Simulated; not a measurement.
# Gd2Cs2Cd2S6, PBE: a self-consistent calculation at fixed positions

Program: an electronic-structure code (development build), plane waves with its own PAW datasets. The cell is a known structure type with other elements put in, then strained and with its atoms displaced. It was generated, and needn't be a real material.

## Input

Lengths are in Å, energies in eV and positions fractional. Keys for the starting density, mixing and convergence are left out.

```yaml
crystal:
  lattice:
    - [4.275971, -0.047486, -0.023009]
    - [2.225846, -7.783152, -0.035068]
    - [0.05999, -0.033205, -10.832889]
  atoms:
    - { symbol: Gd, position: [0.001232, 0.992018, 0.014117] }
    - { symbol: Gd, position: [0.991383, 0.989357, 0.498165] }
    - { symbol: Cs, position: [0.751401, 0.524909, 0.750313] }
    - { symbol: Cs, position: [0.25495, 0.479927, 0.260787] }
    - { symbol: Cd, position: [0.47247, 0.073137, 0.743233] }
    - { symbol: Cd, position: [0.551294, 0.916778, 0.246731] }
    - { symbol: S, position: [0.355625, 0.234301, 0.949911] }
    - { symbol: S, position: [0.642501, 0.745381, 0.456583] }
    - { symbol: S, position: [0.625796, 0.762061, 0.048082] }
    - { symbol: S, position: [0.372332, 0.249644, 0.543519] }
    - { symbol: S, position: [0.046929, 0.882784, 0.764045] }
    - { symbol: S, position: [0.916349, 0.106309, 0.256586] }
kpoints:
  mp_grid: { grid: [5, 3, 2], shift: [0.5, 0.5, 0.5] }
magnetization:
  spin_polarized: false
scf:
  occupations: { method: fermi_dirac }
  lower_state_search: "off"
hamiltonian:
  pseudopotentials: { kind: paw }
  xc: pbe
basis:
  ecutwfc: 420
```

## Result

- Free energy: -51929.2807 eV per cell, -4327.4401 eV per atom (its zero depends on the PAW datasets)
- Energy extrapolated to zero smearing: -51928.4206 eV per cell
- Valence electrons: 130
- k-points at the start of the run: 15
- Spin: not polarised

Electrons near each atom are the smooth valence density's integral over a sphere (radii in Å: Gd 1.40, Cs 1.40, Cd 1.40, S 1.32). The spheres may overlap, only waves up to 11 Å⁻¹ are summed, and the values aren't ionic charges.

| Atom | Electrons |
|---|---|
| Gd 1 | 15.77 |
| Gd 2 | 15.73 |
| Cs 3 | 6.69 |
| Cs 4 | 6.69 |
| Cd 5 | 18.77 |
| Cd 6 | 18.82 |
| S 7 | 5.24 |
| S 8 | 5.25 |
| S 9 | 5.31 |
| S 10 | 5.23 |
| S 11 | 5.32 |
| S 12 | 5.37 |

Long-wave Fourier components of the smooth valence density, as its integral over the cell times exp(-iG·r), in electrons:

| h k l | d, Å | Re | Im |
|---|---|---|---|
| 0 0 1 | 10.832 | -0.87 | -1.60 |
| 0 1 0 | 7.758 | 59.5 | 3.41 |
| 0 1 1 | 6.325 | 15.6 | -0.39 |
| 0 1 -1 | 6.290 | -13.2 | 1.91 |
| 0 0 2 | 5.416 | -11.0 | -2.25 |
| 0 1 2 | 4.453 | 2.58 | -3.48 |
| 0 1 -2 | 4.429 | 2.33 | 4.10 |
| 1 1 0 | 4.145 | -11.0 | 4.40 |
| 1 0 0 | 4.098 | -8.13 | 3.69 |
| 1 1 1 | 3.887 | -3.17 | -3.64 |
| 0 2 0 | 3.879 | 37.0 | 3.46 |
| 1 1 -1 | 3.856 | 3.47 | -0.30 |
| 1 0 1 | 3.844 | 5.38 | -2.23 |
| 1 0 -1 | 3.822 | -4.25 | 0.34 |

This state isn't known to be the ground state.
